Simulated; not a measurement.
# Al2La, PBE: a self-consistent calculation at fixed positions

Program: an electronic-structure code (development build), plane waves with its own PAW datasets. The cell is a known structure type with other elements put in, then strained and with its atoms displaced. It was generated, and needn't be a real material.

## Input

Lengths are in Å, energies in eV and positions fractional. Keys for the starting density, mixing and convergence are left out.

```yaml
crystal:
  lattice:
    - [4.503831, 0.004774, -0.001684]
    - [-2.247781, 3.887862, -0.00264]
    - [-0.001597, -0.003814, 4.261886]
  atoms:
    - { symbol: Al, position: [0.345961, 0.665727, 0.527827] }
    - { symbol: Al, position: [0.709795, 0.361348, 0.522169] }
    - { symbol: La, position: [0.943362, 0.962077, 0.953671] }
kpoints:
  mp_grid: { grid: [5, 5, 4], shift: [0.0, 0.5, 0.5] }
magnetization:
  spin_polarized: false
scf:
  occupations: { method: fermi_dirac, width: 0.0308 }
  lower_state_search: "off"
hamiltonian:
  pseudopotentials: { kind: paw }
  xc: pbe
basis:
  ecutwfc: 420
```

## Result

- Free energy: -7325.9795 eV per cell, -2441.9932 eV per atom (its zero depends on the PAW datasets)
- Energy extrapolated to zero smearing: -7325.9759 eV per cell
- Valence electrons: 17
- k-points at the start of the run: 50
- Spin: not polarised

Electrons near each atom are the smooth valence density's integral over a sphere (radii in Å: Al 1.40, La 1.40). The spheres may overlap, only waves up to 11 Å⁻¹ are summed, and the values aren't ionic charges.

| Atom | Electrons |
|---|---|
| Al 1 | 2.17 |
| Al 2 | 2.17 |
| La 3 | 8.24 |

Long-wave Fourier components of the smooth valence density, as its integral over the cell times exp(-iG·r), in electrons:

| h k l | d, Å | Re | Im |
|---|---|---|---|
| 0 0 1 | 4.262 | 3.43 | 2.33 |
| 1 0 0 | 3.901 | 4.45 | 2.22 |
| 1 -1 0 | 3.894 | 4.52 | 0.79 |
| 0 1 0 | 3.890 | 4.22 | 1.49 |
| 1 0 -1 | 2.880 | 4.00 | 0.21 |
| 0 1 -1 | 2.876 | 4.14 | -0.16 |
| 1 0 1 | 2.876 | 3.22 | 2.01 |
| 1 -1 1 | 2.875 | 3.71 | 1.32 |
| 1 -1 -1 | 2.874 | 4.01 | -0.60 |
| 0 1 1 | 2.871 | 3.56 | 1.66 |
| 2 -1 0 | 2.252 | 1.75 | 1.01 |
| 1 1 0 | 2.250 | 1.62 | 1.22 |
| 1 -2 0 | 2.245 | 1.98 | -0.25 |
| 0 0 2 | 2.131 | 1.41 | 0.99 |

This state isn't known to be the ground state.
